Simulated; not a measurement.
# Ir8Se8, r2SCAN: a self-consistent calculation at fixed positions

Program: an electronic-structure code (development build), plane waves with its own PAW datasets. The cell is a known structure type with other elements put in, then strained and with its atoms displaced. It was generated, and needn't be a real material.

## Input

Lengths are in Å, energies in eV and positions fractional. Keys for the starting density, mixing and convergence are left out.

```yaml
crystal:
  lattice:
    - [5.050969, 4.479805, 0.113611]
    - [4.969202, -4.39259, 0.074747]
    - [1.768905, -0.019307, -8.873109]
  atoms:
    - { symbol: Ir, position: [0.791031, 0.202766, 0.959679] }
    - { symbol: Ir, position: [0.800131, 0.209248, 0.546338] }
    - { symbol: Ir, position: [0.197385, 0.78493, 0.054648] }
    - { symbol: Ir, position: [0.210721, 0.777998, 0.445917] }
    - { symbol: Ir, position: [0.431581, 0.245204, 0.874831] }
    - { symbol: Ir, position: [0.766121, 0.554972, 0.631905] }
    - { symbol: Ir, position: [0.565193, 0.75922, 0.133055] }
    - { symbol: Ir, position: [0.257337, 0.445417, 0.364289] }
    - { symbol: Se, position: [0.941609, 0.058517, 0.749257] }
    - { symbol: Se, position: [0.056127, 0.94862, 0.255242] }
    - { symbol: Se, position: [0.456642, 0.541041, 0.753528] }
    - { symbol: Se, position: [0.556482, 0.434808, 0.240912] }
    - { symbol: Se, position: [0.485485, 0.108008, 0.668606] }
    - { symbol: Se, position: [0.907248, 0.504612, 0.838339] }
    - { symbol: Se, position: [0.510849, 0.904812, 0.335752] }
    - { symbol: Se, position: [0.113513, 0.495871, 0.15295] }
kpoints:
  mp_grid: { grid: [3, 3, 2], shift: [0.5, 0.5, 0.5] }
magnetization:
  spin_polarized: false
scf:
  occupations: { method: fermi_dirac }
  lower_state_search: "off"
hamiltonian:
  pseudopotentials: { kind: paw }
  xc: r2scan
basis:
  ecutwfc: 500
```

## Result

- Free energy: -139400.5853 eV per cell, -8712.5366 eV per atom (its zero depends on the PAW datasets)
- Energy extrapolated to zero smearing: -139400.3740 eV per cell
- Valence electrons: 264
- k-points at the start of the run: 9
- Spin: not polarised

Electrons near each atom are the smooth valence density's integral over a sphere (radii in Å: Ir 1.40, Se 1.40). The spheres may overlap, only waves up to 11 Å⁻¹ are summed, and the values aren't ionic charges.

| Atom | Electrons |
|---|---|
| Ir 1 | 15.94 |
| Ir 2 | 16.01 |
| Ir 3 | 16.21 |
| Ir 4 | 16.14 |
| Ir 5 | 16.33 |
| Ir 6 | 16.22 |
| Ir 7 | 16.17 |
| Ir 8 | 16.31 |
| Se 9 | 15.32 |
| Se 10 | 15.36 |
| Se 11 | 15.65 |
| Se 12 | 15.54 |
| Se 13 | 15.39 |
| Se 14 | 15.42 |
| Se 15 | 15.42 |
| Se 16 | 15.70 |

Long-wave Fourier components of the smooth valence density, as its integral over the cell times exp(-iG·r), in electrons:

| h k l | d, Å | Re | Im |
|---|---|---|---|
| 0 0 1 | 8.905 | 2.93 | -2.18 |
| 1 0 0 | 6.659 | -15.9 | -0.80 |
| 0 1 0 | 6.534 | -18.6 | -2.99 |
| 1 0 1 | 5.650 | -36.6 | 1.62 |
| 0 1 1 | 5.607 | 36.6 | -2.47 |
| 1 0 -1 | 5.064 | 48.2 | -2.70 |
| 0 1 -1 | 4.983 | -51.4 | 0.80 |
| 1 1 0 | 4.931 | 41.8 | 5.68 |
| 1 1 1 | 4.679 | 1.27 | -0.70 |
| 0 0 2 | 4.452 | -37.8 | -1.31 |
| 1 -1 0 | 4.436 | -27.0 | -0.15 |
| 1 1 -1 | 4.022 | -4.16 | 6.34 |
| 1 -1 -1 | 3.983 | -22.0 | -1.24 |
| 1 -1 1 | 3.958 | 23.4 | 1.51 |

This state isn't known to be the ground state.
